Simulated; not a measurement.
# C5Sc2Al6, r2SCAN: a self-consistent calculation at fixed positions

Program: an electronic-structure code (development build), plane waves with its own PAW datasets. The cell is a crystal's, with a point defect. It was generated, and needn't be a real material.

## Input

Lengths are in Å, energies in eV and positions fractional. Keys for the starting density, mixing and convergence are left out.

```yaml
crystal:
  lattice:
    - [3.352862, -0.0009, -0.001334]
    - [-1.67721, 2.902704, 0.000901]
    - [-0.006669, 0.00135, 16.758276]
  atoms:
    - { symbol: C, position: [0.623383, 0.327773, 0.755536] }
    - { symbol: C, position: [0.422627, 0.695344, 0.580934] }
    - { symbol: C, position: [0.689633, 0.28375, 0.083448] }
    - { symbol: C, position: [0.27046, 0.636879, 0.908082] }
    - { symbol: C, position: [0.647311, 0.358273, 0.429176] }
    - { symbol: Sc, position: [0.963465, 0.950559, 0.008955] }
    - { symbol: Sc, position: [0.970129, 0.03815, 0.49127] }
    - { symbol: Al, position: [0.375739, 0.652026, 0.115432] }
    - { symbol: Al, position: [0.675988, 0.291688, 0.621047] }
    - { symbol: Al, position: [0.189855, 0.541735, 0.367019] }
    - { symbol: Al, position: [0.719687, 0.429605, 0.878572] }
    - { symbol: Al, position: [0.425032, 0.73667, 0.752902] }
    - { symbol: Al, position: [0.649209, 0.327015, 0.260973] }
kpoints:
  mp_grid: { grid: [6, 6, 1], shift: [0.0, 0.0, 0.0] }
magnetization:
  spin_polarized: false
scf:
  occupations: { method: gaussian, width: 0.0277 }
  lower_state_search: "off"
hamiltonian:
  pseudopotentials: { kind: paw }
  xc: r2scan
basis:
  ecutwfc: 500
```

## Result

- Free energy: -8780.6716 eV per cell, -675.4363 eV per atom (its zero depends on the PAW datasets)
- Energy extrapolated to zero smearing: -8780.6709 eV per cell
- Valence electrons: 60
- k-points at the start of the run: 20
- Spin: not polarised

Electrons near each atom are the smooth valence density's integral over a sphere (radii in Å: C 1.06, Sc 1.40, Al 1.40). The spheres may overlap, only waves up to 11 Å⁻¹ are summed, and the values aren't ionic charges.

| Atom | Electrons |
|---|---|
| C 1 | 4.15 |
| C 2 | 3.94 |
| C 3 | 4.01 |
| C 4 | 3.98 |
| C 5 | 3.93 |
| Sc 6 | 9.98 |
| Sc 7 | 10.12 |
| Al 8 | 2.81 |
| Al 9 | 2.75 |
| Al 10 | 2.65 |
| Al 11 | 3.23 |
| Al 12 | 3.17 |
| Al 13 | 1.97 |

Long-wave Fourier components of the smooth valence density, as its integral over the cell times exp(-iG·r), in electrons:

| h k l | d, Å | Re | Im |
|---|---|---|---|
| 0 0 1 | 16.758 | -0.09 | 3.13 |
| 0 0 2 | 8.379 | 19.5 | 0.62 |
| 0 0 3 | 5.586 | -1.22 | -6.25 |
| 0 0 4 | 4.190 | 10.6 | -1.71 |
| 0 0 5 | 3.352 | -1.16 | -2.16 |
| 1 -1 0 | 2.904 | 5.38 | 0.35 |
| 1 0 0 | 2.903 | 4.55 | 5.15 |
| 0 1 0 | 2.902 | 4.89 | -1.98 |
| 1 -1 -1 | 2.862 | -0.45 | -1.55 |
| 1 -1 1 | 2.861 | -2.54 | -3.91 |
| 1 0 -1 | 2.860 | 0.04 | 2.36 |
| 0 1 1 | 2.860 | -1.86 | 0.91 |
| 1 0 1 | 2.860 | 3.56 | -3.37 |
| 0 1 -1 | 2.860 | 1.91 | 4.66 |

This state isn't known to be the ground state.
